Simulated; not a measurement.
# HoNi2Si2, PBE: a self-consistent calculation at fixed positions

Program: an electronic-structure code (development build), plane waves with its own PAW datasets. The cell is a known structure type with other elements put in, then strained and with its atoms displaced. It was generated, and needn't be a real material.

## Input

Lengths are in Å, energies in eV and positions fractional. Keys for the starting density, mixing and convergence are left out.

```yaml
crystal:
  lattice:
    - [0.000279, 4.031904, 0.000329]
    - [4.030461, 0.000279, -0.000249]
    - [2.015671, 2.015694, -4.868276]
  atoms:
    - { symbol: Ho, position: [0.992858, 0.974152, 0.025225] }
    - { symbol: Ni, position: [0.755405, 0.26009, 0.50716] }
    - { symbol: Ni, position: [0.263616, 0.764609, 0.506349] }
    - { symbol: Si, position: [0.35943, 0.384298, 0.256108] }
    - { symbol: Si, position: [0.615197, 0.639642, 0.731] }
kpoints:
  mp_grid: { grid: [5, 5, 4], shift: [0.5, 0.5, 0.0] }
magnetization:
  spin_polarized: true
scf:
  occupations: { method: fermi_dirac }
hamiltonian:
  pseudopotentials: { kind: paw }
  xc: pbe
basis:
  ecutwfc: 420
```

## Result

- Free energy: -24274.1516 eV per cell, -4854.8303 eV per atom (its zero depends on the PAW datasets)
- Energy extrapolated to zero smearing: -24274.0629 eV per cell
- Valence electrons: 65
- k-points at the start of the run: 51
- Spin: collinear
- Total spin moment of the cell: about 3.8 μB

Electrons near each atom are the smooth valence density's integral over a sphere (radii in Å: Ho 1.40, Ni 1.38, Si 1.40). The spheres may overlap, only waves up to 11 Å⁻¹ are summed, and the values aren't ionic charges. The spin moments are the program's own, from other spheres that don't overlap.

| Atom | Electrons | Spin moment, μB |
|---|---|---|
| Ho 1 | 18.84 | 3.67 |
| Ni 2 | 17.88 | 0.03 |
| Ni 3 | 17.90 | 0.03 |
| Si 4 | 3.60 | 0.00 |
| Si 5 | 3.73 | 0.00 |

Long-wave Fourier components of the smooth valence density, as the integral over the cell of the density times exp(-iG·r), in electrons:

| h k l | d, Å | Re | Im |
|---|---|---|---|
| 0 0 1 | 4.868 | -15.4 | -1.38 |
| 1 0 0 | 3.725 | 12.1 | 0.53 |
| 1 0 1 | 3.725 | 13.6 | -2.11 |
| 0 1 1 | 3.724 | 12.7 | 0.20 |
| 0 1 0 | 3.724 | 13.1 | 2.66 |
| 1 1 1 | 2.851 | -11.3 | 5.52 |
| 1 -1 0 | 2.850 | -11.9 | -1.69 |
| 1 0 -1 | 2.528 | 13.1 | 2.43 |
| 1 0 2 | 2.528 | 11.7 | -2.93 |
| 0 1 2 | 2.528 | 12.8 | -1.84 |
| 0 1 -1 | 2.528 | 11.7 | 3.64 |
| 1 1 0 | 2.460 | 35.3 | -1.00 |
| 1 1 2 | 2.460 | 35.0 | -6.67 |
| 1 -1 -1 | 2.460 | 35.7 | 1.91 |

This state isn't known to be the ground state. An open f shell has many self-consistent states, and a run often ends in a higher one.
